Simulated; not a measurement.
# Ta2Li8H2, r2SCAN with spin-orbit coupling: a self-consistent calculation at fixed positions

Program: an electronic-structure code (development build), plane waves with its own PAW datasets. The cell is a known structure type with other elements put in, at an estimated volume. It was generated, and needn't be a real material.

## Input

Lengths are in Å, energies in eV and positions fractional. Keys for the starting density, mixing and convergence are left out.

```yaml
crystal:
  lattice:
    - [0.0, 5.142824, 0.0]
    - [5.142824, 0.0, 0.0]
    - [2.571412, 2.571412, -5.208157]
  atoms:
    - { symbol: Ta, position: [0.875, 0.625, 0.75] }
    - { symbol: Ta, position: [0.125, 0.375, 0.25] }
    - { symbol: Li, position: [0.8263, 0.9759, 0.4362] }
    - { symbol: Li, position: [0.4759, 0.7375, 0.9362] }
    - { symbol: Li, position: [0.2375, 0.5879, 0.4362] }
    - { symbol: Li, position: [0.0879, 0.3263, 0.9362] }
    - { symbol: Li, position: [0.1737, 0.0241, 0.5638] }
    - { symbol: Li, position: [0.5241, 0.2625, 0.0638] }
    - { symbol: Li, position: [0.7625, 0.4121, 0.5638] }
    - { symbol: Li, position: [0.9121, 0.6737, 0.0638] }
    - { symbol: H, position: [0.375, 0.125, 0.75] }
    - { symbol: H, position: [0.625, 0.875, 0.25] }
kpoints:
  mp_grid: { grid: [4, 4, 4], shift: [0.0, 0.0, 0.5] }
magnetization:
  noncollinear: true
  spin_orbit: true
scf:
  occupations: { method: fermi_dirac, width: 0.035 }
hamiltonian:
  pseudopotentials: { kind: paw_fr }
  xc: r2scan
basis:
  ecutwfc: 500
```

## Result

- Free energy: -21492.1289 eV per cell, -1791.0107 eV per atom (its zero depends on the PAW datasets)
- Energy extrapolated to zero smearing: -21492.1123 eV per cell
- Valence electrons: 52
- k-points at the start of the run: 12
- Spin: spinor wavefunctions, with every site's spin moment under 0.01 μB

Electrons near each atom are the smooth valence density's integral over a sphere (radii in Å: Ta 1.40, Li 1.40, H 0.66). The spheres may overlap, only waves up to 11 Å⁻¹ are summed, and the values aren't ionic charges.

| Atom | Electrons |
|---|---|
| Ta 1 | 11.74 |
| Ta 2 | 11.74 |
| Li 3 | 3.76 |
| Li 4 | 3.76 |
| Li 5 | 3.76 |
| Li 6 | 3.76 |
| Li 7 | 3.76 |
| Li 8 | 3.76 |
| Li 9 | 3.76 |
| Li 10 | 3.76 |
| H 11 | 0.58 |
| H 12 | 0.58 |

Long-wave Fourier components of the smooth valence density, as its integral over the cell times exp(-iG·r), in electrons:

| h k l | d, Å | Re | Im |
|---|---|---|---|
| 0 1 0 | 4.611 | -14.3 | 0.00 |
| 0 1 1 | 4.611 | -14.3 | 0.00 |
| 1 0 0 | 4.611 | 14.3 | 0.00 |
| 1 0 1 | 4.611 | -14.3 | 0.00 |
| 1 1 0 | 2.982 | -14.0 | 0.00 |
| 1 1 2 | 2.982 | 14.0 | 0.00 |
| 1 -1 1 | 2.982 | 14.0 | 0.00 |
| 1 -1 -1 | 2.982 | -14.0 | 0.00 |
| 0 1 2 | 2.878 | 4.60 | 0.00 |
| 0 1 -1 | 2.878 | 4.60 | 0.00 |
| 1 0 2 | 2.878 | -4.60 | 0.00 |
| 1 0 -1 | 2.878 | 4.60 | 0.00 |
| 0 0 2 | 2.604 | -2.86 | 0.00 |
| 0 2 1 | 2.571 | 1.31 | 0.00 |

A later search on this cell and these settings reached a lower state, so the state above isn't the ground state.
